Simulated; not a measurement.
# Pt4Pb8, r2SCAN: a self-consistent calculation at fixed positions

Program: an electronic-structure code (development build), plane waves with its own PAW datasets. The cell is a slab in vacuum. It was generated, and needn't be a real material.

## Input

Lengths are in Å, energies in eV and positions fractional. Keys for the starting density, mixing and convergence are left out.

```yaml
crystal:
  lattice:
    - [13.325641, 0.0, 0.0]
    - [-0.389685, -5.763077, 0.0]
    - [0.0, 0.0, 20.05558101]
  atoms:
    - { symbol: Pt, position: [0.922797, 0.10783, 0.43167724] }
    - { symbol: Pt, position: [0.564166, 0.516304, 0.52517401] }
    - { symbol: Pt, position: [0.737644, 0.297195, 0.47516018] }
    - { symbol: Pt, position: [0.409499, 0.707257, 0.56718975] }
    - { symbol: Pb, position: [0.217366, 0.686501, 0.49280075] }
    - { symbol: Pb, position: [0.874949, 0.086493, 0.57617782] }
    - { symbol: Pb, position: [0.946232, 0.604153, 0.4721316] }
    - { symbol: Pb, position: [0.6013, 0.0211, 0.57084554] }
    - { symbol: Pb, position: [0.446006, 0.733902, 0.42382218] }
    - { symbol: Pb, position: [0.103333, 0.147025, 0.51372246] }
    - { symbol: Pb, position: [0.722047, 0.799859, 0.43814673] }
    - { symbol: Pb, position: [0.381007, 0.208057, 0.53444045] }
kpoints:
  mp_grid: { grid: [2, 3, 1], shift: [0.5, 0.5, 0.0] }
magnetization:
  spin_polarized: false
scf:
  occupations: { method: fermi_dirac, width: 0.026 }
  lower_state_search: "off"
hamiltonian:
  pseudopotentials: { kind: paw }
  xc: r2scan
efield:
  axis: 3
  dipole_correction: true
basis:
  ecutwfc: 500
```

## Result

- Free energy: -145508.2542 eV per cell, -12125.6879 eV per atom (its zero depends on the PAW datasets)
- Energy extrapolated to zero smearing: -145508.2401 eV per cell
- Valence electrons: 184
- k-points at the start of the run: 3
- Spin: not polarised

Electrons near each atom are the smooth valence density's integral over a sphere (radii in Å: Pt 1.40, Pb 1.40). The spheres may overlap, only waves up to 11 Å⁻¹ are summed, and the values aren't ionic charges.

| Atom | Electrons |
|---|---|
| Pt 1 | 16.82 |
| Pt 2 | 16.91 |
| Pt 3 | 16.79 |
| Pt 4 | 16.92 |
| Pb 5 | 11.94 |
| Pb 6 | 11.88 |
| Pb 7 | 11.91 |
| Pb 8 | 11.92 |
| Pb 9 | 11.89 |
| Pb 10 | 11.95 |
| Pb 11 | 11.91 |
| Pb 12 | 11.94 |

Long-wave Fourier components of the smooth valence density, as its integral over the cell times exp(-iG·r), in electrons:

| h k l | d, Å | Re | Im |
|---|---|---|---|
| 0 0 1 | 20.056 | -172 | 1.75 |
| 1 0 0 | 13.295 | -16.8 | 23.3 |
| 1 0 1 | 11.082 | 21.8 | -32.7 |
| 1 0 -1 | 11.082 | 8.03 | -8.86 |
| 0 0 2 | 10.028 | 138 | -2.95 |
| 1 0 2 | 8.006 | -23.1 | 35.9 |
| 1 0 -2 | 8.006 | 3.18 | -8.17 |
| 0 0 3 | 6.685 | -92.8 | 3.32 |
| 2 0 0 | 6.648 | 15.2 | 20.8 |
| 2 0 1 | 6.310 | -11.1 | -13.1 |
| 2 0 -1 | 6.310 | -14.7 | -21.1 |
| 1 0 3 | 5.973 | 21.6 | -33.7 |
| 1 0 -3 | 5.973 | -14.8 | 24.3 |
| 0 1 0 | 5.763 | 7.70 | 4.02 |

This state isn't known to be the ground state.
